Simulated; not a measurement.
# CdMgC2F6, r2SCAN: a self-consistent calculation at fixed positions

Program: an electronic-structure code (development build), plane waves with its own PAW datasets. The cell is a known structure type with other elements put in, then strained and with its atoms displaced. It was generated, and needn't be a real material.

## Input

Lengths are in Å, energies in eV and positions fractional. Keys for the starting density, mixing and convergence are left out.

```yaml
crystal:
  lattice:
    - [2.513154, 4.412966, 0.00316]
    - [-2.551367, 4.435028, 0.005519]
    - [0.010163, -2.943863, 5.555008]
  atoms:
    - { symbol: Cd, position: [0.022943, 0.007059, 0.003926] }
    - { symbol: Mg, position: [0.479601, 0.510408, 0.498988] }
    - { symbol: C, position: [0.26418, 0.266628, 0.754149] }
    - { symbol: C, position: [0.752905, 0.742769, 0.248911] }
    - { symbol: F, position: [0.757754, 0.77058, 0.84261] }
    - { symbol: F, position: [0.299117, 0.748537, 0.816431] }
    - { symbol: F, position: [0.771823, 0.316351, 0.862564] }
    - { symbol: F, position: [0.237574, 0.229716, 0.164287] }
    - { symbol: F, position: [0.651172, 0.24513, 0.139216] }
    - { symbol: F, position: [0.244478, 0.697447, 0.157642] }
kpoints:
  mp_grid: { grid: [4, 4, 3], shift: [0.5, 0.0, 0.5] }
magnetization:
  spin_polarized: false
scf:
  occupations: { method: fermi_dirac }
  lower_state_search: "off"
hamiltonian:
  pseudopotentials: { kind: paw }
  xc: r2scan
basis:
  ecutwfc: 500
```

## Result

- Free energy: -15533.1341 eV per cell, -1553.3134 eV per atom (its zero depends on the PAW datasets)
- Energy extrapolated to zero smearing: -15532.9717 eV per cell
- Valence electrons: 80
- k-points at the start of the run: 24
- Spin: not polarised

Electrons near each atom are the smooth valence density's integral over a sphere (radii in Å: Cd 1.40, Mg 1.40, C 1.06, F 0.96). The spheres may overlap, only waves up to 11 Å⁻¹ are summed, and the values aren't ionic charges.

| Atom | Electrons |
|---|---|
| Cd 1 | 21.28 |
| Mg 2 | 8.60 |
| C 3 | 2.78 |
| C 4 | 2.79 |
| F 5 | 6.71 |
| F 6 | 6.83 |
| F 7 | 6.82 |
| F 8 | 6.89 |
| F 9 | 6.72 |
| F 10 | 6.79 |

Long-wave Fourier components of the smooth valence density, as its integral over the cell times exp(-iG·r), in electrons:

| h k l | d, Å | Re | Im |
|---|---|---|---|
| 0 0 1 | 5.558 | 30.8 | -0.17 |
| 1 1 -1 | 4.274 | 7.19 | -3.30 |
| 0 1 0 | 4.267 | 4.82 | 0.07 |
| 1 0 0 | 4.236 | 4.06 | -4.20 |
| 1 1 0 | 3.911 | 27.1 | -1.23 |
| 0 1 -1 | 3.897 | 27.6 | -2.00 |
| 1 0 -1 | 3.876 | 26.5 | -0.31 |
| 0 1 1 | 3.033 | 12.4 | -3.42 |
| 1 1 -2 | 3.031 | 14.5 | -0.68 |
| 1 0 1 | 3.019 | 12.6 | 1.16 |
| 0 0 2 | 2.779 | 3.75 | -1.21 |
| 1 1 1 | 2.665 | 15.4 | -1.75 |
| 0 1 -2 | 2.658 | 15.1 | -2.04 |
| 1 0 -2 | 2.653 | 17.9 | -0.04 |

This state isn't known to be the ground state.
